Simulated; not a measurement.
# Ca2CrF10, revPBE: a self-consistent calculation at fixed positions

Program: an electronic-structure code (development build), plane waves with its own PAW datasets. The cell is a crystal's, with a point defect. It was generated, and needn't be a real material.

## Input

Lengths are in Å, energies in eV and positions fractional. Keys for the starting density, mixing and convergence are left out.

```yaml
crystal:
  lattice:
    - [4.31885, 3.063645, 0.010228]
    - [4.48321, -3.29032, -0.087071]
    - [3.201353, -0.183485, -6.585315]
  atoms:
    - { symbol: Ca, position: [0.550633, 0.480599, 0.75238] }
    - { symbol: Ca, position: [0.473996, 0.536564, 0.252942] }
    - { symbol: Cr, position: [0.986082, 0.014765, 0.995881] }
    - { symbol: F, position: [0.940875, 0.052425, 0.756202] }
    - { symbol: F, position: [0.065352, 0.932989, 0.251727] }
    - { symbol: F, position: [0.724706, 0.297492, 0.01489] }
    - { symbol: F, position: [0.692852, 0.268481, 0.478089] }
    - { symbol: F, position: [0.281903, 0.712344, 0.96769] }
    - { symbol: F, position: [0.279029, 0.737738, 0.530546] }
    - { symbol: F, position: [0.79318, 0.803719, 0.106792] }
    - { symbol: F, position: [0.206066, 0.256005, 0.375432] }
    - { symbol: F, position: [0.218439, 0.204623, 0.882522] }
    - { symbol: F, position: [0.812215, 0.74972, 0.616226] }
kpoints:
  mp_grid: { grid: [4, 4, 3], shift: [0.0, 0.0, 0.5] }
magnetization:
  spin_polarized: false
scf:
  occupations: { method: fermi_dirac }
  lower_state_search: "off"
hamiltonian:
  pseudopotentials: { kind: paw }
  xc: revpbe
total_charge: -1
basis:
  ecutwfc: 420
```

## Result

- Free energy: -15120.8096 eV per cell, -1163.1392 eV per atom (its zero depends on the PAW datasets)
- Energy extrapolated to zero smearing: -15120.5854 eV per cell
- Valence electrons: 105
- k-points at the start of the run: 26
- Spin: not polarised

Electrons near each atom are the smooth valence density's integral over a sphere (radii in Å: Ca 1.40, Cr 1.40, F 0.96). The spheres may overlap, only waves up to 11 Å⁻¹ are summed, and the values aren't ionic charges.

| Atom | Electrons |
|---|---|
| Ca 1 | 8.70 |
| Ca 2 | 8.64 |
| Cr 3 | 16.84 |
| F 4 | 6.70 |
| F 5 | 6.66 |
| F 6 | 6.83 |
| F 7 | 6.67 |
| F 8 | 6.77 |
| F 9 | 6.64 |
| F 10 | 6.89 |
| F 11 | 6.63 |
| F 12 | 6.82 |
| F 13 | 6.64 |

Long-wave Fourier components of the smooth valence density, as its integral over the cell times exp(-iG·r), in electrons:

| h k l | d, Å | Re | Im |
|---|---|---|---|
| 0 0 1 | 6.555 | 12.4 | 1.48 |
| 0 1 0 | 5.023 | 7.48 | 0.32 |
| 1 0 0 | 4.865 | 10.1 | 1.16 |
| 0 1 1 | 4.754 | 14.7 | -0.88 |
| 1 0 1 | 4.481 | 6.72 | 2.28 |
| 1 1 1 | 4.331 | 14.3 | -0.59 |
| 1 1 0 | 3.940 | 38.4 | 0.24 |
| 1 0 -1 | 3.508 | 14.9 | 0.81 |
| 0 1 -1 | 3.502 | 9.27 | -1.25 |
| 1 1 2 | 3.357 | 14.4 | 3.47 |
| 0 0 2 | 3.277 | 10.4 | 2.28 |
| 0 1 2 | 3.237 | 30.1 | -1.22 |
| 1 -1 0 | 3.173 | 29.3 | -0.85 |
| 1 0 2 | 3.103 | 26.8 | 0.97 |

This state isn't known to be the ground state.
